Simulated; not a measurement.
# Pr2V4, a composed functional: a self-consistent calculation at fixed positions

Program: an electronic-structure code (development build), plane waves with its own PAW datasets. The cell is a known structure type with other elements put in, at an estimated volume. It was generated, and needn't be a real material.

## Input

Lengths are in Å, energies in eV and positions fractional. Keys for the starting density, mixing and convergence are left out.

```yaml
crystal:
  lattice:
    - [0.0, 3.985948, 3.985948]
    - [3.985948, 0.0, 3.985948]
    - [3.985948, 3.985948, 0.0]
  atoms:
    - { symbol: Pr, position: [0.0, 0.0, 0.0], spin: 2.0 }
    - { symbol: Pr, position: [0.25, 0.25, 0.25], spin: -2.0 }
    - { symbol: V, position: [0.625, 0.625, 0.625], spin: 2.0 }
    - { symbol: V, position: [0.125, 0.625, 0.625], spin: -2.0 }
    - { symbol: V, position: [0.625, 0.625, 0.125], spin: 2.0 }
    - { symbol: V, position: [0.625, 0.125, 0.625], spin: -2.0 }
kpoints:
  mp_grid: { grid: [4, 4, 4], shift: [0, 0, 0] }
magnetization:
  spin_polarized: true
scf:
  occupations: { method: fermi_dirac, width: 0.0876 }
hamiltonian:
  pseudopotentials: { kind: paw }
  xc: { exchange: pbesol, correlation: pbesol, exx: { coeff: 0.175 } }
basis:
  ecutwfc: 420
```

## Result

- Free energy: -25278.5200 eV per cell, -4213.0867 eV per atom (its zero depends on the PAW datasets)
- Energy extrapolated to zero smearing: -25278.4859 eV per cell
- Valence electrons: 78
- k-points at the start of the run: 18
- Spin: collinear
- Total spin moment of the cell: about 0.0 μB

Electrons near each atom are the smooth valence density's integral over a sphere (radii in Å: Pr 1.40, V 1.40). The spheres may overlap, only waves up to 11 Å⁻¹ are summed, and the values aren't ionic charges. The spin moments are the program's own, from other spheres that don't overlap.

| Atom | Electrons | Spin moment, μB |
|---|---|---|
| Pr 1 | 10.49 | 2.03 |
| Pr 2 | 10.49 | -2.03 |
| V 3 | 12.05 | 2.46 |
| V 4 | 12.05 | -2.46 |
| V 5 | 12.05 | 2.46 |
| V 6 | 12.05 | -2.46 |

Long-wave Fourier components of the smooth valence density, as its integral over the cell times exp(-iG·r), in electrons:

| h k l | d, Å | Re | Im |
|---|---|---|---|
| 0 0 1 | 4.603 | -6.20 | 6.20 |
| 0 1 0 | 4.603 | -6.20 | 6.20 |
| 1 0 0 | 4.603 | -6.20 | 6.20 |
| 1 1 1 | 4.603 | -6.20 | -6.20 |
| 0 1 -1 | 2.818 | 10.3 | -0.01 |
| 1 0 -1 | 2.818 | 10.3 | -0.01 |
| 1 1 2 | 2.818 | 10.0 | 0.00 |
| 1 2 1 | 2.818 | 10.3 | -0.01 |
| 1 -1 0 | 2.818 | 10.0 | 0.00 |
| 2 1 1 | 2.818 | 10.3 | -0.01 |
| 1 1 -1 | 2.404 | 13.4 | -13.4 |
| 1 2 0 | 2.404 | 13.4 | 13.4 |
| 2 1 0 | 2.404 | 13.4 | 13.4 |
| 2 2 1 | 2.404 | 13.4 | -13.4 |

This state isn't known to be the ground state. An open f shell has many self-consistent states, and a run often ends in a higher one.
